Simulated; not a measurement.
# Zr2In2Au4, PBE with spin-orbit coupling: a self-consistent calculation at fixed positions

Program: an electronic-structure code (development build), plane waves with its own PAW datasets. The cell is strained, with displaced atoms. It was generated, and needn't be a real material.

## Input

Lengths are in Å, energies in eV and positions fractional. Keys for the starting density, mixing and convergence are left out.

```yaml
crystal:
  lattice:
    - [-3.379188, 0.024466, 3.384424]
    - [3.430342, 0.015541, 3.435578]
    - [-0.008925, 6.543585, 0.040006]
  atoms:
    - { symbol: Zr, position: [0.962965, 0.025987, 0.504255] }
    - { symbol: Zr, position: [0.559114, 0.493507, 0.017914] }
    - { symbol: In, position: [0.986744, 0.03796, 0.011128] }
    - { symbol: In, position: [0.488804, 0.54974, 0.49723] }
    - { symbol: Au, position: [0.992156, 0.532868, 0.267503] }
    - { symbol: Au, position: [0.527843, 0.962016, 0.79707] }
    - { symbol: Au, position: [0.94045, 0.52515, 0.70947] }
    - { symbol: Au, position: [0.489543, 0.013329, 0.221818] }
kpoints:
  mp_grid: { grid: [4, 4, 3], shift: [0.5, 0.0, 0.0] }
magnetization:
  noncollinear: true
  spin_orbit: true
scf:
  occupations: { method: fermi_dirac }
hamiltonian:
  pseudopotentials: { kind: paw_fr }
  xc: pbe
basis:
  ecutwfc: 420
```

## Result

- Free energy: -72318.1945 eV per cell, -9039.7743 eV per atom (its zero depends on the PAW datasets)
- Energy extrapolated to zero smearing: -72318.1277 eV per cell
- Valence electrons: 126
- k-points at the start of the run: 24
- Spin: spinor wavefunctions, with every site's spin moment under 0.01 μB

Electrons near each atom are the smooth valence density's integral over a sphere (radii in Å: Zr 1.40, In 1.40, Au 1.40). The spheres may overlap, only waves up to 11 Å⁻¹ are summed, and the values aren't ionic charges.

| Atom | Electrons |
|---|---|
| Zr 1 | 10.01 |
| Zr 2 | 10.16 |
| In 3 | 11.64 |
| In 4 | 11.64 |
| Au 5 | 18.05 |
| Au 6 | 18.06 |
| Au 7 | 18.08 |
| Au 8 | 18.07 |

Long-wave Fourier components of the smooth valence density, as its integral over the cell times exp(-iG·r), in electrons:

| h k l | d, Å | Re | Im |
|---|---|---|---|
| 0 0 1 | 6.543 | 1.73 | -2.78 |
| 0 1 0 | 4.855 | 0.11 | 6.96 |
| 1 0 0 | 4.782 | -0.48 | 13.5 |
| 0 1 1 | 3.911 | 10.3 | -4.06 |
| 0 1 -1 | 3.887 | 17.7 | -4.27 |
| 1 0 1 | 3.880 | -14.7 | 1.39 |
| 1 0 -1 | 3.842 | -0.23 | 1.79 |
| 1 1 0 | 3.409 | -21.8 | -6.40 |
| 1 -1 0 | 3.405 | -20.3 | -0.95 |
| 0 0 2 | 3.272 | -16.6 | -3.41 |
| 1 1 1 | 3.039 | 3.36 | -1.85 |
| 1 -1 1 | 3.024 | -4.90 | -0.66 |
| 1 -1 -1 | 3.017 | 2.24 | -3.76 |
| 1 1 -1 | 3.009 | -6.39 | -1.13 |

This state isn't known to be the ground state.
